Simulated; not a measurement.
# La2Ag4V2O2, PBE +U: a self-consistent calculation at fixed positions

Program: an electronic-structure code (development build), plane waves with its own PAW datasets. The cell is a known structure type with other elements put in, at an estimated volume. It was generated, and needn't be a real material.

## Input

Lengths are in Å, energies in eV and positions fractional. Keys for the starting density, mixing and convergence are left out.

```yaml
crystal:
  lattice:
    - [0.0, 3.71542486, 0.0]
    - [5.59933705, -1.85771243, 0.0]
    - [0.02699285, 0.0, -8.06656615]
  atoms:
    - { symbol: La, position: [0.23032, 0.46064, 0.80207] }
    - { symbol: La, position: [0.76968, 0.53936, 0.19793] }
    - { symbol: Ag, position: [0.95307, 0.90614, 0.80056] }
    - { symbol: Ag, position: [0.04693, 0.09386, 0.19944] }
    - { symbol: Ag, position: [0.64068, 0.28136, 0.53517] }
    - { symbol: Ag, position: [0.35932, 0.71864, 0.46483] }
    - { symbol: V, position: [0.5, 0.0, 0.0] }
    - { symbol: V, position: [0.0, 0.0, 0.5] }
    - { symbol: O, position: [0.6629, 0.3258, 0.9418] }
    - { symbol: O, position: [0.3371, 0.6742, 0.0582] }
kpoints:
  mp_grid: { grid: [5, 3, 3], shift: [0.0, 0.5, 0.0] }
magnetization:
  spin_polarized: true
scf:
  occupations: { method: gaussian, width: 0.0736 }
hamiltonian:
  pseudopotentials: { kind: paw }
  xc: pbe
  hubbard:
    projectors: all-electron-ortho-atomic
    sites: [{ species: V, l: d, u_eff: 3.22 }, { species: O, l: p, u_eff: 0.0 }]
    v: [{ species: [V, O], l: [d, p], v: 0.52, r_cut: 2.259 }]
basis:
  ecutwfc: 420
```

## Result

- Free energy: -49817.7156 eV per cell, -4981.7716 eV per atom (its zero depends on the PAW datasets)
- Energy extrapolated to zero smearing: -49817.7115 eV per cell
- Valence electrons: 136
- k-points at the start of the run: 23
- Spin: collinear
- Total spin moment of the cell: about -0.7 μB

Electrons near each atom are the smooth valence density's integral over a sphere (radii in Å: La 1.40, Ag 1.40, V 1.40, O 0.95). The spheres may overlap, only waves up to 11 Å⁻¹ are summed, and the values aren't ionic charges. The spin moments are the program's own, from other spheres that don't overlap.

| Atom | Electrons | Spin moment, μB |
|---|---|---|
| La 1 | 8.42 | 0.01 |
| La 2 | 8.42 | 0.01 |
| Ag 3 | 18.35 | 0.00 |
| Ag 4 | 18.35 | 0.00 |
| Ag 5 | 18.31 | -0.03 |
| Ag 6 | 18.31 | -0.03 |
| V 7 | 12.92 | 1.67 |
| V 8 | 12.49 | -2.51 |
| O 9 | 5.80 | -0.01 |
| O 10 | 5.80 | -0.01 |

Long-wave Fourier components of the smooth valence density, as its integral over the cell times exp(-iG·r), in electrons:

| h k l | d, Å | Re | Im |
|---|---|---|---|
| 0 0 1 | 8.067 | -6.92 | 0.00 |
| 0 1 0 | 5.599 | 23.3 | 0.00 |
| 0 1 1 | 4.607 | 2.05 | 0.00 |
| 0 1 -1 | 4.593 | 8.68 | 0.00 |
| 0 0 2 | 4.033 | 20.9 | 0.00 |
| 1 0 0 | 3.526 | 5.24 | 0.00 |
| 1 -1 0 | 3.526 | 5.25 | 0.00 |
| 0 1 2 | 3.278 | -14.2 | 0.00 |
| 0 1 -2 | 3.268 | 12.0 | 0.00 |
| 1 0 1 | 3.232 | -3.54 | 0.00 |
| 1 -1 -1 | 3.232 | -3.55 | 0.00 |
| 1 0 -1 | 3.230 | 8.73 | 0.00 |
| 1 -1 1 | 3.230 | 8.73 | 0.00 |
| 0 2 0 | 2.800 | 4.45 | 0.00 |

This state isn't known to be the ground state.
